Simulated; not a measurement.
# Ni6Hg2Cu, a composed functional +U: a self-consistent calculation at fixed positions

Program: an electronic-structure code (development build), plane waves with its own PAW datasets. The cell is a crystal's, with a point defect. It was generated, and needn't be a real material.

## Input

Lengths are in Å, energies in eV and positions fractional. Keys for the starting density, mixing and convergence are left out.

```yaml
crystal:
  lattice:
    - [0.030237, -0.015586, 6.094398]
    - [4.98762, -3.463114, 3.080433]
    - [4.991385, 3.511132, -3.031739]
  atoms:
    - { symbol: Ni, position: [0.529368, 0.006654, 0.509565] }
    - { symbol: Ni, position: [0.063325, 0.956905, 0.518004] }
    - { symbol: Ni, position: [0.495846, 0.508151, 0.968234] }
    - { symbol: Ni, position: [0.995416, 0.512196, 0.006558] }
    - { symbol: Hg, position: [0.51005, 0.959283, 0.037445] }
    - { symbol: Ni, position: [0.471554, 0.525717, 0.483801] }
    - { symbol: Ni, position: [0.994396, 0.494474, 0.525029] }
    - { symbol: Hg, position: [0.023151, 0.000935, 0.989735] }
    - { symbol: Cu, position: [0.524747, 0.764782, 0.803277] }
kpoints:
  mp_grid: { grid: [4, 3, 3], shift: [0.0, 0.0, 0.5] }
magnetization:
  spin_polarized: false
scf:
  occupations: { method: fermi_dirac }
  lower_state_search: "off"
hamiltonian:
  pseudopotentials: { kind: paw }
  xc: { exchange: r2scan, correlation: pbe }
  hubbard:
    projectors: all-electron-ortho-atomic
    sites: [{ species: Hg, l: d, u_eff: 2.12 }]
basis:
  ecutwfc: 500
```

## Result

- Free energy: -69333.3839 eV per cell, -7703.7093 eV per atom (its zero depends on the PAW datasets)
- Energy extrapolated to zero smearing: -69333.0150 eV per cell
- Valence electrons: 167
- k-points at the start of the run: 19
- Spin: not polarised

Electrons near each atom are the smooth valence density's integral over a sphere (radii in Å: Ni 1.38, Hg 1.40, Cu 1.40). The spheres may overlap, only waves up to 11 Å⁻¹ are summed, and the values aren't ionic charges.

| Atom | Electrons |
|---|---|
| Ni 1 | 16.91 |
| Ni 2 | 17.10 |
| Ni 3 | 17.17 |
| Ni 4 | 17.10 |
| Hg 5 | 18.71 |
| Ni 6 | 16.86 |
| Ni 7 | 16.81 |
| Hg 8 | 18.43 |
| Cu 9 | 19.41 |

Eigenvalues of the Hubbard occupation matrices (for one spin):

- Hg 5 5d: 0.99 1.00 1.00 1.00 1.00
- Hg 8 5d: 1.00 1.00 1.00 1.00 1.00

Long-wave Fourier components of the smooth valence density, as its integral over the cell times exp(-iG·r), in electrons:

| h k l | d, Å | Re | Im |
|---|---|---|---|
| 0 0 1 | 5.734 | 6.99 | 20.0 |
| 0 1 0 | 5.682 | 2.37 | 29.7 |
| 1 1 0 | 5.224 | -3.77 | -21.4 |
| 1 0 -1 | 5.178 | -2.18 | 15.2 |
| 0 1 1 | 4.989 | -14.1 | 4.09 |
| 1 1 -1 | 4.596 | -16.6 | -12.6 |
| 1 0 0 | 4.573 | -17.4 | -4.14 |
| 0 1 -1 | 3.479 | 13.0 | 6.72 |
| 1 1 1 | 3.394 | 12.5 | -8.87 |
| 1 2 0 | 3.382 | 16.0 | -4.45 |
| 1 0 -2 | 3.379 | 13.8 | 8.98 |
| 1 -1 -1 | 3.348 | 16.9 | 3.87 |
| 2 1 -1 | 3.047 | 12.7 | 16.5 |
| 0 1 2 | 3.012 | -11.2 | -12.5 |

This state isn't known to be the ground state.
